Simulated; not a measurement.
# Hf2V4, PBE: a self-consistent calculation at fixed positions

Program: an electronic-structure code (development build), plane waves with its own PAW datasets. The cell is disordered. It was generated, and needn't be a real material.

## Input

Lengths are in Å, energies in eV and positions fractional. Keys for the starting density, mixing and convergence are left out.

```yaml
crystal:
  lattice:
    - [4.500355, 0.205734, 0.667782]
    - [0.190878, 5.227785, -0.485719]
    - [-0.144046, -0.506259, 4.871929]
  atoms:
    - { symbol: Hf, position: [0.467236, 0.076045, 0.762946] }
    - { symbol: Hf, position: [0.914735, 0.549108, 0.288726] }
    - { symbol: V, position: [0.682528, 0.526081, 0.81482] }
    - { symbol: V, position: [0.871476, 0.032418, 0.125179] }
    - { symbol: V, position: [0.37374, 0.844712, 0.237696] }
    - { symbol: V, position: [0.177443, 0.662953, 0.751592] }
kpoints:
  mp_grid: { grid: [4, 4, 4], shift: [0.5, 0.0, 0.0] }
magnetization:
  spin_polarized: false
scf:
  occupations: { method: fermi_dirac }
  lower_state_search: "off"
hamiltonian:
  pseudopotentials: { kind: paw }
  xc: pbe
basis:
  ecutwfc: 420
```

## Result

- Free energy: -43087.5982 eV per cell, -7181.2664 eV per atom (its zero depends on the PAW datasets)
- Energy extrapolated to zero smearing: -43087.4464 eV per cell
- Valence electrons: 104
- k-points at the start of the run: 32
- Spin: not polarised

Electrons near each atom are the smooth valence density's integral over a sphere (radii in Å: Hf 1.40, V 1.40). The spheres may overlap, only waves up to 11 Å⁻¹ are summed, and the values aren't ionic charges.

| Atom | Electrons |
|---|---|
| Hf 1 | 24.09 |
| Hf 2 | 24.20 |
| V 3 | 12.51 |
| V 4 | 12.26 |
| V 5 | 12.38 |
| V 6 | 12.49 |

Long-wave Fourier components of the smooth valence density, as its integral over the cell times exp(-iG·r), in electrons:

| h k l | d, Å | Re | Im |
|---|---|---|---|
| 0 1 0 | 5.130 | -1.08 | 14.7 |
| 0 0 1 | 4.766 | 9.33 | 2.86 |
| 1 0 0 | 4.507 | -2.34 | 6.80 |
| 0 1 -1 | 3.915 | -2.57 | -12.3 |
| 1 1 0 | 3.551 | -20.2 | -4.16 |
| 1 0 1 | 3.506 | 9.09 | -27.1 |
| 1 -1 0 | 3.242 | -34.1 | -22.7 |
| 0 1 1 | 3.182 | 19.1 | 7.41 |
| 1 0 -1 | 3.083 | -14.0 | 34.0 |
| 1 -1 1 | 3.009 | 16.3 | 3.26 |
| 1 1 -1 | 2.905 | 20.8 | 1.08 |
| 1 1 1 | 2.793 | -3.93 | 0.64 |
| 0 2 0 | 2.565 | 29.0 | -26.4 |
| 0 2 -1 | 2.481 | -12.0 | 0.97 |

This state isn't known to be the ground state.
